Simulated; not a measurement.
# S8Re4Ca2Cu2, r2SCAN: a self-consistent calculation at fixed positions

Program: an electronic-structure code (development build), plane waves with its own PAW datasets. The cell is a known structure type with other elements put in, then strained and with its atoms displaced. It was generated, and needn't be a real material.

## Input

Lengths are in Å, energies in eV and positions fractional. Keys for the starting density, mixing and convergence are left out.

```yaml
crystal:
  lattice:
    - [3.603311, 0.080172, -0.044496]
    - [1.66614, -5.957565, 0.058407]
    - [0.154063, 0.165214, -12.194218]
  atoms:
    - { symbol: S, position: [0.225938, 0.475223, 0.394926] }
    - { symbol: S, position: [0.729062, 0.531318, 0.903886] }
    - { symbol: S, position: [0.735905, 0.524618, 0.608578] }
    - { symbol: S, position: [0.251094, 0.482167, 0.113067] }
    - { symbol: Re, position: [0.409524, 0.27101, 0.934409] }
    - { symbol: Re, position: [0.642922, 0.732756, 0.429735] }
    - { symbol: Re, position: [0.620095, 0.708461, 0.058877] }
    - { symbol: Re, position: [0.370875, 0.262142, 0.552918] }
    - { symbol: S, position: [0.979386, 0.003989, 0.99572] }
    - { symbol: S, position: [0.98527, 0.025563, 0.509337] }
    - { symbol: Ca, position: [0.103414, 0.768497, 0.742967] }
    - { symbol: Ca, position: [0.867692, 0.241477, 0.240309] }
    - { symbol: S, position: [0.450159, 0.12737, 0.740506] }
    - { symbol: S, position: [0.543101, 0.852743, 0.243376] }
    - { symbol: Cu, position: [0.875894, 0.291802, 0.750259] }
    - { symbol: Cu, position: [0.207115, 0.663376, 0.250662] }
kpoints:
  mp_grid: { grid: [5, 3, 2], shift: [0.0, 0.0, 0.0] }
magnetization:
  spin_polarized: false
scf:
  occupations: { method: cold, width: 0.0226 }
  lower_state_search: "off"
hamiltonian:
  pseudopotentials: { kind: paw }
  xc: r2scan
basis:
  ecutwfc: 500
```

## Result

- Free energy: -67677.2813 eV per cell, -4229.8301 eV per atom (its zero depends on the PAW datasets)
- Energy extrapolated to zero smearing: -67677.2812 eV per cell
- Valence electrons: 166
- k-points at the start of the run: 16
- Spin: not polarised

Electrons near each atom are the smooth valence density's integral over a sphere (radii in Å: S 1.32, Re 1.40, Ca 1.40, Cu 1.40). The spheres may overlap, only waves up to 11 Å⁻¹ are summed, and the values aren't ionic charges.

| Atom | Electrons |
|---|---|
| S 1 | 5.88 |
| S 2 | 6.00 |
| S 3 | 5.67 |
| S 4 | 6.07 |
| Re 5 | 13.75 |
| Re 6 | 13.67 |
| Re 7 | 14.04 |
| Re 8 | 13.92 |
| S 9 | 5.46 |
| S 10 | 5.61 |
| Ca 11 | 8.45 |
| Ca 12 | 8.44 |
| S 13 | 5.98 |
| S 14 | 6.12 |
| Cu 15 | 19.50 |
| Cu 16 | 20.04 |

Long-wave Fourier components of the smooth valence density, as its integral over the cell times exp(-iG·r), in electrons:

| h k l | d, Å | Re | Im |
|---|---|---|---|
| 0 0 1 | 12.188 | 0.10 | -0.77 |
| 0 0 2 | 6.094 | -10.7 | -0.43 |
| 0 1 0 | 5.992 | -22.8 | -2.44 |
| 0 1 -1 | 5.434 | -41.9 | -6.03 |
| 0 1 1 | 5.322 | 36.9 | 7.77 |
| 0 1 -2 | 4.330 | 6.49 | -0.12 |
| 0 1 2 | 4.218 | 5.57 | -0.54 |
| 0 0 3 | 4.063 | 0.25 | 0.45 |
| 1 0 0 | 3.490 | -3.27 | -0.54 |
| 1 1 0 | 3.406 | 5.06 | -1.60 |
| 0 1 -3 | 3.404 | -12.1 | 8.52 |
| 1 0 1 | 3.383 | -16.3 | 8.99 |
| 1 0 -1 | 3.328 | 11.1 | -4.80 |
| 0 1 3 | 3.322 | 9.83 | 3.01 |

This state isn't known to be the ground state.
